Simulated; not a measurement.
# Tb2Cl6, PBE: a self-consistent calculation at fixed positions

Program: an electronic-structure code (development build), plane waves with its own PAW datasets. The cell is a known structure type with other elements put in, at an estimated volume. It was generated, and needn't be a real material.

## Input

Lengths are in Å, energies in eV and positions fractional. Keys for the starting density, mixing and convergence are left out.

```yaml
crystal:
  lattice:
    - [3.39828674, 5.8663901, 0.0]
    - [3.39828674, -5.8663901, 0.0]
    - [2.24661536, 0.0, -5.89843479]
  atoms:
    - { symbol: Tb, position: [0.1662, 0.8338, 0.0], spin: 6.0 }
    - { symbol: Tb, position: [0.8338, 0.1662, 0.0], spin: -6.0 }
    - { symbol: Cl, position: [0.2199, 0.2199, 0.7525] }
    - { symbol: Cl, position: [0.7801, 0.7801, 0.2475] }
    - { symbol: Cl, position: [0.4187, 0.0635, 0.2463] }
    - { symbol: Cl, position: [0.9365, 0.5813, 0.7537] }
    - { symbol: Cl, position: [0.5813, 0.9365, 0.7537] }
    - { symbol: Cl, position: [0.0635, 0.4187, 0.2463] }
kpoints:
  mp_grid: { grid: [3, 3, 3], shift: [0.0, 0.0, 0.5] }
magnetization:
  spin_polarized: true
scf:
  occupations: { method: fermi_dirac, width: 0.0106 }
hamiltonian:
  pseudopotentials: { kind: paw }
  xc: pbe
basis:
  ecutwfc: 420
```

## Result

- Free energy: -26382.3277 eV per cell, -3297.7910 eV per atom (its zero depends on the PAW datasets)
- Energy extrapolated to zero smearing: -26382.3277 eV per cell
- Valence electrons: 80
- k-points at the start of the run: 10
- Spin: collinear
- Total spin moment of the cell: about 0.0 μB

Electrons near each atom are the smooth valence density's integral over a sphere (radii in Å: Tb 1.40, Cl 1.28). The spheres may overlap, only waves up to 11 Å⁻¹ are summed, and the values aren't ionic charges. The spin moments are the program's own, from other spheres that don't overlap.

| Atom | Electrons | Spin moment, μB |
|---|---|---|
| Tb 1 | 16.75 | 5.86 |
| Tb 2 | 16.75 | -5.86 |
| Cl 3 | 6.27 | 0.00 |
| Cl 4 | 6.27 | 0.00 |
| Cl 5 | 6.26 | 0.00 |
| Cl 6 | 6.26 | 0.00 |
| Cl 7 | 6.26 | 0.00 |
| Cl 8 | 6.26 | 0.00 |

Long-wave Fourier components of the smooth valence density, as the integral over the cell of the density times exp(-iG·r), in electrons:

| h k l | d, Å | Re | Im |
|---|---|---|---|
| 0 0 1 | 5.898 | 32.8 | 0.00 |
| 1 -1 0 | 5.866 | -18.5 | 0.00 |
| 0 1 0 | 5.585 | 18.5 | 0.00 |
| 1 0 0 | 5.585 | 18.5 | 0.00 |
| 0 1 1 | 4.891 | 16.3 | 0.00 |
| 1 0 1 | 4.891 | 16.3 | 0.00 |
| 1 -1 1 | 4.159 | -14.0 | 0.00 |
| 1 -1 -1 | 4.159 | -14.0 | 0.00 |
| 0 1 -1 | 3.540 | 12.1 | 0.00 |
| 1 0 -1 | 3.540 | 12.1 | 0.00 |
| 1 1 1 | 3.335 | 25.4 | 0.00 |
| 1 -2 0 | 3.330 | -24.0 | 0.00 |
| 2 -1 0 | 3.330 | -24.0 | 0.00 |
| 1 1 0 | 3.176 | 1.86 | 0.00 |

This state isn't known to be the ground state. An open f shell has many self-consistent states, and a run often ends in a higher one.
